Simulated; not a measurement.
# RbCd4N3, a composed functional: a self-consistent calculation at fixed positions

Program: an electronic-structure code (development build), plane waves with its own PAW datasets. The cell is a known structure type with other elements put in, then strained and with its atoms displaced. It was generated, and needn't be a real material.

## Input

Lengths are in Å, energies in eV and positions fractional. Keys for the starting density, mixing and convergence are left out.

```yaml
crystal:
  lattice:
    - [3.983828, -0.039179, -0.030777]
    - [-2.025844, 3.531176, 0.023067]
    - [-2.08792, 1.214517, 11.268764]
  atoms:
    - { symbol: Rb, position: [0.507812, 0.567523, 0.490742] }
    - { symbol: Cd, position: [0.105225, 0.956604, 0.274684] }
    - { symbol: Cd, position: [0.929232, 0.09967, 0.750584] }
    - { symbol: Cd, position: [0.318585, 0.699553, 0.901694] }
    - { symbol: Cd, position: [0.66825, 0.261799, 0.090878] }
    - { symbol: "N", position: [0.268051, 0.807081, 0.718067] }
    - { symbol: "N", position: [0.825069, 0.238994, 0.311847] }
    - { symbol: "N", position: [0.023528, 0.975929, 0.993116] }
kpoints:
  mp_grid: { grid: [3, 3, 1], shift: [0, 0, 0] }
magnetization:
  spin_polarized: false
scf:
  occupations: { method: fermi_dirac, width: 0.0101 }
hamiltonian:
  pseudopotentials: { kind: paw }
  xc:
    exchange: pbe
    correlation: pbe
    exx: { coeff: 0.485, omega: 0.223 }
basis:
  ecutwfc: 420
```

## Result

The hybrid ran on the mesh above. Its free energy and density were then corrected to a 5×5×2 mesh, by adding the change that a PBE run showed between the two meshes.

- Free energy: -37463.7801 eV per cell, -4682.9725 eV per atom (its zero depends on the PAW datasets)
- Valence electrons: 104
- k-points at the start of the run: 5
- Spin: not polarised

Electrons near each atom are the smooth valence density's integral over a sphere (radii in Å: Rb 1.40, Cd 1.40, N 1.02). The spheres may overlap, only waves up to 11 Å⁻¹ are summed, and the values aren't ionic charges.

| Atom | Electrons |
|---|---|
| Rb 1 | 7.48 |
| Cd 2 | 18.75 |
| Cd 3 | 18.73 |
| Cd 4 | 18.85 |
| Cd 5 | 18.59 |
| N 6 | 4.70 |
| N 7 | 4.63 |
| N 8 | 4.55 |

Long-wave Fourier components of the smooth valence density, as its integral over the cell times exp(-iG·r), in electrons:

| h k l | d, Å | Re | Im |
|---|---|---|---|
| 0 0 1 | 11.250 | 22.8 | 0.98 |
| 0 0 2 | 5.625 | -17.5 | 8.76 |
| 0 0 3 | 3.750 | 5.37 | -4.25 |
| 0 1 0 | 3.491 | 21.4 | -2.95 |
| 1 -1 -1 | 3.481 | 12.5 | 1.54 |
| 0 1 1 | 3.440 | -9.38 | -4.87 |
| 1 0 0 | 3.414 | 11.7 | -3.98 |
| 1 -1 0 | 3.411 | -6.06 | 4.61 |
| 1 0 -1 | 3.374 | -11.0 | -0.57 |
| 1 -1 -2 | 3.246 | 5.08 | -5.13 |
| 0 1 -1 | 3.237 | 11.1 | 0.38 |
| 1 0 1 | 3.170 | 1.50 | 0.48 |
| 0 1 2 | 3.120 | -49.8 | 5.46 |
| 1 -1 1 | 3.083 | -47.5 | -1.96 |

This state isn't known to be the ground state.
